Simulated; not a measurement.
# NiF6Pd, a composed functional: a self-consistent calculation at fixed positions

Program: an electronic-structure code (development build), plane waves with its own PAW datasets. The cell is a crystal's, with a point defect. It was generated, and needn't be a real material.

## Input

Lengths are in Å, energies in eV and positions fractional. Keys for the starting density, mixing and convergence are left out.

```yaml
crystal:
  lattice:
    - [4.911077, 0.275183, -0.089451]
    - [-2.217223, 4.092247, -0.084565]
    - [-2.458838, 1.134268, 4.637222]
  atoms:
    - { symbol: Ni, position: [0.501269, 0.50086, 0.507386] }
    - { symbol: F, position: [0.244676, 0.124569, 0.744432] }
    - { symbol: F, position: [0.890331, 0.368911, 0.771461] }
    - { symbol: F, position: [0.62863, 0.757385, 0.748921] }
    - { symbol: F, position: [0.738182, 0.862754, 0.253321] }
    - { symbol: F, position: [0.124803, 0.635792, 0.249005] }
    - { symbol: F, position: [0.37512, 0.24388, 0.254543] }
    - { symbol: Pd, position: [0.012532, 0.009278, 0.99393] }
kpoints:
  mp_grid: { grid: [4, 5, 4], shift: [0.0, 0.0, 0.0] }
magnetization:
  spin_polarized: false
scf:
  occupations: { method: tetrahedron }
  lower_state_search: "off"
hamiltonian:
  pseudopotentials: { kind: paw }
  xc:
    exchange: { pbe: { weight: 1.0, kappa: 0.856, mu: 0.2619 } }
    correlation: pbesol
basis:
  ecutwfc: 420
```

## Result

- Free energy: -17753.8738 eV per cell, -2219.2342 eV per atom (its zero depends on the PAW datasets)
- Valence electrons: 78
- k-points at the start of the run: 42
- Spin: not polarised

Electrons near each atom are the smooth valence density's integral over a sphere (radii in Å: Ni 1.38, F 0.96, Pd 1.40). The spheres may overlap, only waves up to 11 Å⁻¹ are summed, and the values aren't ionic charges.

| Atom | Electrons |
|---|---|
| Ni 1 | 18.11 |
| F 2 | 6.69 |
| F 3 | 6.78 |
| F 4 | 6.75 |
| F 5 | 6.65 |
| F 6 | 6.75 |
| F 7 | 6.74 |
| Pd 8 | 18.25 |

Long-wave Fourier components of the smooth valence density, as its integral over the cell times exp(-iG·r), in electrons:

| h k l | d, Å | Re | Im |
|---|---|---|---|
| 0 0 1 | 4.628 | -0.77 | 1.16 |
| 1 0 0 | 4.162 | -1.08 | -1.29 |
| 0 1 0 | 4.090 | -0.64 | -0.23 |
| 1 -1 -1 | 3.873 | -1.09 | -1.44 |
| 1 0 -1 | 3.846 | 33.0 | -1.40 |
| 0 1 1 | 3.508 | 31.5 | -1.07 |
| 1 -1 0 | 3.492 | 31.5 | 0.15 |
| 0 1 -1 | 2.755 | 17.7 | -1.09 |
| 1 0 1 | 2.661 | 19.7 | 0.37 |
| 1 -1 -2 | 2.629 | 18.6 | 1.01 |
| 1 1 0 | 2.556 | 7.58 | -2.11 |
| 2 -1 -1 | 2.443 | 8.71 | -1.16 |
| 1 0 -2 | 2.419 | -1.55 | -2.87 |
| 1 -2 -1 | 2.323 | 7.82 | 0.18 |

This state isn't known to be the ground state.
